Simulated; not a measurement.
# TeO3H6, HSE06: a self-consistent calculation at fixed positions

Program: an electronic-structure code (development build), plane waves with its own PAW datasets. The system is an isolated atom, molecule or cluster in a periodic box.

## Input

Lengths are in Å, energies in eV and positions fractional. Keys for the starting density, mixing and convergence are left out.

```yaml
crystal:
  lattice:
    - [12.057165, 0.0, 0.0]
    - [0.0, 11.658392, 0.0]
    - [0.0, 0.0, 12.530826]
  atoms:
    - { symbol: Te, position: [0.539010037, 0.52008493, 0.498603822] }
    - { symbol: O, position: [0.594277061, 0.585231023, 0.634085022] }
    - { symbol: H, position: [0.65033785, 0.53792297, 0.683524366] }
    - { symbol: H, position: [0.571911771, 0.659841492, 0.663680279] }
    - { symbol: O, position: [0.40686877, 0.419663141, 0.508438154] }
    - { symbol: H, position: [0.398835592, 0.340158508, 0.512038888] }
    - { symbol: H, position: [0.328908252, 0.452037565, 0.495001815] }
    - { symbol: O, position: [0.61403659, 0.544166779, 0.369983756] }
    - { symbol: H, position: [0.671091748, 0.501046336, 0.328737774] }
    - { symbol: H, position: [0.595194204, 0.612489864, 0.316475634] }
kpoints:
  mp_grid: { grid: [1, 1, 1], shift: [0, 0, 0] }
magnetization:
  spin_polarized: false
scf:
  occupations: { method: fermi_dirac, width: 0.0939 }
hamiltonian:
  pseudopotentials: { kind: paw }
  xc: hse06
basis:
  ecutwfc: 420
```

## Result

- Free energy: -8772.0737 eV per cell, -877.2074 eV per atom (its zero depends on the PAW datasets)
- Valence electrons: 40
- k-points at the start of the run: 1
- Spin: not polarised

Electrons near each atom are the smooth valence density's integral over a sphere (radii in Å: Te 1.40, O 0.95, H 0.66). The spheres may overlap, only waves up to 11 Å⁻¹ are summed, and the values aren't ionic charges.

| Atom | Electrons |
|---|---|
| Te 1 | 14.71 |
| O 2 | 6.00 |
| H 3 | 0.81 |
| H 4 | 0.99 |
| O 5 | 6.08 |
| H 6 | 1.13 |
| H 7 | 0.90 |
| O 8 | 6.05 |
| H 9 | 0.96 |
| H 10 | 0.82 |

Long-wave Fourier components of the smooth valence density, as its integral over the cell times exp(-iG·r), in electrons:

| h k l | d, Å | Re | Im |
|---|---|---|---|
| 0 0 1 | 12.531 | -32.8 | 0.31 |
| 1 0 0 | 12.057 | -33.0 | 8.82 |
| 0 1 0 | 11.658 | -35.5 | 4.30 |
| 1 0 1 | 8.688 | 28.3 | -5.63 |
| 1 0 -1 | 8.688 | 27.0 | -4.29 |
| 0 1 1 | 8.536 | 28.3 | -1.49 |
| 0 1 -1 | 8.536 | 30.5 | -2.20 |
| 1 1 0 | 8.381 | 23.3 | -11.9 |
| 1 -1 0 | 8.381 | 35.5 | -4.55 |
| 1 1 1 | 6.966 | -20.1 | 6.02 |
| 1 1 -1 | 6.966 | -20.3 | 7.22 |
| 1 -1 1 | 6.966 | -31.4 | 3.90 |
| 1 -1 -1 | 6.966 | -27.6 | 2.32 |
| 0 0 2 | 6.265 | 18.2 | -0.46 |

This state isn't known to be the ground state.
